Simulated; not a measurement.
# Cs2N2O6, r2SCAN: a self-consistent calculation at fixed positions

Program: an electronic-structure code (development build), plane waves with its own PAW datasets. The cell is strained, with displaced atoms. It was generated, and needn't be a real material.

## Input

Lengths are in Å, energies in eV and positions fractional. Keys for the starting density, mixing and convergence are left out.

```yaml
crystal:
  lattice:
    - [5.739746, 0.04611, -0.022865]
    - [0.040627, 5.173943, 0.03514]
    - [-0.0195, 0.034013, 4.962373]
  atoms:
    - { symbol: Cs, position: [0.0043, 0.506778, 0.594793] }
    - { symbol: Cs, position: [0.495419, 0.998768, 0.384899] }
    - { symbol: "N", position: [0.02349, 0.975409, 0.015317] }
    - { symbol: "N", position: [0.490274, 0.513858, 0.983881] }
    - { symbol: O, position: [0.168556, 0.991926, 0.88659] }
    - { symbol: O, position: [0.809238, 0.992515, 0.891405] }
    - { symbol: O, position: [0.693978, 0.491213, 0.1162] }
    - { symbol: O, position: [0.325937, 0.499837, 0.114348] }
    - { symbol: O, position: [0.007864, 0.015257, 0.220303] }
    - { symbol: O, position: [0.492376, 0.49703, 0.734592] }
kpoints:
  mp_grid: { grid: [3, 4, 4], shift: [0.5, 0.0, 0.0] }
magnetization:
  spin_polarized: false
scf:
  occupations: { method: cold, width: 0.031 }
  lower_state_search: "off"
hamiltonian:
  pseudopotentials: { kind: paw }
  xc: r2scan
basis:
  ecutwfc: 500
```

## Result

- Free energy: -15542.7248 eV per cell, -1554.2725 eV per atom (its zero depends on the PAW datasets)
- Energy extrapolated to zero smearing: -15542.7248 eV per cell
- Valence electrons: 64
- k-points at the start of the run: 26
- Spin: not polarised

Electrons near each atom are the smooth valence density's integral over a sphere (radii in Å: Cs 1.40, N 1.02, O 0.95). The spheres may overlap, only waves up to 11 Å⁻¹ are summed, and the values aren't ionic charges.

| Atom | Electrons |
|---|---|
| Cs 1 | 6.73 |
| Cs 2 | 6.73 |
| N 3 | 8.33 |
| N 4 | 6.95 |
| O 5 | 6.56 |
| O 6 | 5.86 |
| O 7 | 5.85 |
| O 8 | 6.26 |
| O 9 | 6.61 |
| O 10 | 6.04 |

Long-wave Fourier components of the smooth valence density, as the integral over the cell of the density times exp(-iG·r), in electrons:

| h k l | d, Å | Re | Im |
|---|---|---|---|
| 1 0 0 | 5.739 | 0.21 | -0.91 |
| 0 1 0 | 5.173 | 0.01 | 0.88 |
| 0 0 1 | 4.962 | 15.6 | -0.61 |
| 1 1 0 | 3.873 | 16.6 | 0.10 |
| 1 -1 0 | 3.812 | 16.0 | -0.49 |
| 1 0 -1 | 3.769 | 1.26 | -0.17 |
| 1 0 1 | 3.739 | 1.31 | 0.34 |
| 0 1 1 | 3.606 | 0.95 | -1.79 |
| 0 1 -1 | 3.557 | 2.83 | 3.13 |
| 1 1 1 | 3.060 | 15.3 | 0.45 |
| 1 1 -1 | 3.046 | 18.3 | -0.26 |
| 1 -1 -1 | 3.046 | 16.6 | -0.97 |
| 1 -1 1 | 3.001 | 15.7 | 0.23 |
| 2 0 0 | 2.869 | 7.86 | -0.48 |

This state isn't known to be the ground state.
